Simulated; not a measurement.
# Tl2S4Co4, r2SCAN: a self-consistent calculation at fixed positions

Program: an electronic-structure code (development build), plane waves with its own PAW datasets. The cell is a crystal's, with a point defect. It was generated, and needn't be a real material.

## Input

Lengths are in Å, energies in eV and positions fractional. Keys for the starting density, mixing and convergence are left out.

```yaml
crystal:
  lattice:
    - [-0.202198, 7.553064, -0.163813]
    - [3.82098, -0.101099, 0.027128]
    - [1.81236, 1.981376, -6.721296]
  atoms:
    - { symbol: Tl, position: [0.01465, 0.988904, 0.005643] }
    - { symbol: Tl, position: [0.513717, 0.00382, 0.986029] }
    - { symbol: S, position: [0.171949, 0.332049, 0.291366] }
    - { symbol: S, position: [0.672255, 0.359838, 0.291763] }
    - { symbol: S, position: [0.326961, 0.673338, 0.69325] }
    - { symbol: Co, position: [0.817298, 0.645156, 0.707427] }
    - { symbol: Co, position: [0.379436, 0.242247, 0.496054] }
    - { symbol: Co, position: [0.875798, 0.247119, 0.495351] }
    - { symbol: S, position: [0.125281, 0.730873, 0.500915] }
    - { symbol: Co, position: [0.627458, 0.764091, 0.498808] }
kpoints:
  mp_grid: { grid: [3, 5, 3], shift: [0.0, 0.0, 0.5] }
magnetization:
  spin_polarized: false
scf:
  occupations: { method: gaussian, width: 0.0911 }
  lower_state_search: "off"
hamiltonian:
  pseudopotentials: { kind: paw }
  xc: r2scan
basis:
  ecutwfc: 500
```

## Result

- Free energy: -47062.2294 eV per cell, -4706.2229 eV per atom (its zero depends on the PAW datasets)
- Energy extrapolated to zero smearing: -47062.1950 eV per cell
- Valence electrons: 118
- k-points at the start of the run: 23
- Spin: not polarised

Electrons near each atom are the smooth valence density's integral over a sphere (radii in Å: Tl 1.40, S 1.32, Co 1.39). The spheres may overlap, only waves up to 11 Å⁻¹ are summed, and the values aren't ionic charges.

| Atom | Electrons |
|---|---|
| Tl 1 | 11.16 |
| Tl 2 | 11.17 |
| S 3 | 5.38 |
| S 4 | 5.39 |
| S 5 | 5.44 |
| Co 6 | 16.53 |
| Co 7 | 16.85 |
| Co 8 | 16.73 |
| S 9 | 5.38 |
| Co 10 | 16.78 |

Long-wave Fourier components of the smooth valence density, as the integral over the cell of the density times exp(-iG·r), in electrons:

| h k l | d, Å | Re | Im |
|---|---|---|---|
| 1 0 0 | 7.178 | -3.62 | 18.1 |
| 0 0 1 | 6.689 | -38.9 | 9.92 |
| 1 0 1 | 5.883 | -2.87 | -7.66 |
| 1 0 -1 | 4.279 | 16.1 | -13.3 |
| 0 1 0 | 3.682 | 4.50 | -1.80 |
| 2 0 1 | 3.670 | 2.57 | -22.1 |
| 0 1 1 | 3.658 | -0.79 | 2.88 |
| 2 0 0 | 3.589 | 1.83 | 15.0 |
| 1 0 2 | 3.469 | -6.90 | -4.70 |
| 1 -1 0 | 3.465 | 10.7 | -2.51 |
| 0 0 2 | 3.344 | 38.9 | -3.49 |
| 1 1 1 | 3.313 | 13.2 | -2.69 |
| 1 -1 -1 | 3.208 | -15.6 | -9.07 |
| 1 1 0 | 3.116 | -18.1 | -8.86 |

This state isn't known to be the ground state. Spin polarisation was switched off, and a magnetic state may lie much lower.
